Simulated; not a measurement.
# Ca5O10V, PBE: a self-consistent calculation at fixed positions

Program: an electronic-structure code (development build), plane waves with its own PAW datasets. The system is an isolated atom, molecule or cluster in a periodic box.

## Input

Lengths are in Å, energies in eV and positions fractional. Keys for the starting density, mixing and convergence are left out.

```yaml
crystal:
  lattice:
    - [14.473417, 0.0, 0.0]
    - [0.0, 14.344841, 0.0]
    - [0.0, 0.0, 14.24328]
  atoms:
    - { symbol: Ca, position: [0.523073474, 0.350980777, 0.648012206] }
    - { symbol: O, position: [0.597300659, 0.479675563, 0.70719806] }
    - { symbol: Ca, position: [0.637175915, 0.444824019, 0.29280194] }
    - { symbol: V, position: [0.518490068, 0.524589168, 0.490847288], spin: 2 }
    - { symbol: O, position: [0.327128112, 0.402214931, 0.396305159] }
    - { symbol: O, position: [0.601302975, 0.436427019, 0.488756974] }
    - { symbol: O, position: [0.711853806, 0.570446047, 0.361234236] }
    - { symbol: O, position: [0.481040999, 0.544709118, 0.368978806] }
    - { symbol: O, position: [0.505854512, 0.346257938, 0.319464914] }
    - { symbol: O, position: [0.443185734, 0.290728899, 0.514079607] }
    - { symbol: O, position: [0.425675789, 0.496805022, 0.562537265] }
    - { symbol: O, position: [0.564121223, 0.620177177, 0.530484744] }
    - { symbol: Ca, position: [0.288146194, 0.57728967, 0.42649073] }
    - { symbol: O, position: [0.367239108, 0.698340727, 0.487258972] }
    - { symbol: Ca, position: [0.412280537, 0.614173501, 0.691123622] }
    - { symbol: Ca, position: [0.521791993, 0.709271101, 0.329260415] }
kpoints:
  mp_grid: { grid: [1, 1, 1], shift: [0.0, 0.0, 0.0] }
magnetization:
  spin_polarized: true
scf:
  occupations: { method: gaussian, width: 0.0143 }
hamiltonian:
  pseudopotentials: { kind: paw }
  xc: pbe
basis:
  ecutwfc: 420
```

## Result

- Free energy: -17656.9515 eV per cell, -1103.5595 eV per atom (its zero depends on the PAW datasets)
- Energy extrapolated to zero smearing: -17656.9514 eV per cell
- Valence electrons: 123
- k-points at the start of the run: 1
- Spin: collinear
- Total spin moment of the cell: about 5.0 μB

Electrons near each atom are the smooth valence density's integral over a sphere (radii in Å: Ca 1.40, O 0.95, V 1.40). The spheres may overlap, only waves up to 11 Å⁻¹ are summed, and the values aren't ionic charges. The spin moments are the program's own, from other spheres that don't overlap.

| Atom | Electrons | Spin moment, μB |
|---|---|---|
| Ca 1 | 8.40 | -0.02 |
| O 2 | 5.33 | 0.63 |
| Ca 3 | 8.38 | -0.02 |
| V 4 | 14.63 | -0.02 |
| O 5 | 5.19 | 1.30 |
| O 6 | 5.58 | 0.16 |
| O 7 | 5.32 | 0.71 |
| O 8 | 5.58 | 0.02 |
| O 9 | 5.23 | 1.14 |
| O 10 | 5.23 | 1.16 |
| O 11 | 5.65 | 0.01 |
| O 12 | 5.68 | 0.03 |
| Ca 13 | 8.38 | -0.01 |
| O 14 | 5.41 | 0.06 |
| Ca 15 | 8.20 | -0.03 |
| Ca 16 | 8.22 | -0.02 |

Long-wave Fourier components of the smooth valence density, as its integral over the cell times exp(-iG·r), in electrons:

| h k l | d, Å | Re | Im |
|---|---|---|---|
| 1 0 0 | 14.473 | -94.5 | -2.55 |
| 0 1 0 | 14.345 | -90.0 | 7.33 |
| 0 0 1 | 14.243 | -84.3 | -15.2 |
| 1 1 0 | 10.188 | 73.3 | -4.79 |
| 1 -1 0 | 10.188 | 61.3 | 0.32 |
| 1 0 1 | 10.152 | 69.5 | 13.9 |
| 1 0 -1 | 10.152 | 59.2 | 2.24 |
| 0 1 1 | 10.107 | 65.8 | 3.45 |
| 0 1 -1 | 10.107 | 57.5 | -15.9 |
| 1 1 1 | 8.287 | -57.2 | 1.08 |
| 1 1 -1 | 8.287 | -41.9 | -3.19 |
| 1 -1 1 | 8.287 | -43.2 | -10.5 |
| 1 -1 -1 | 8.287 | -42.4 | 0.23 |
| 2 0 0 | 7.237 | 40.5 | -1.68 |

This state isn't known to be the ground state.
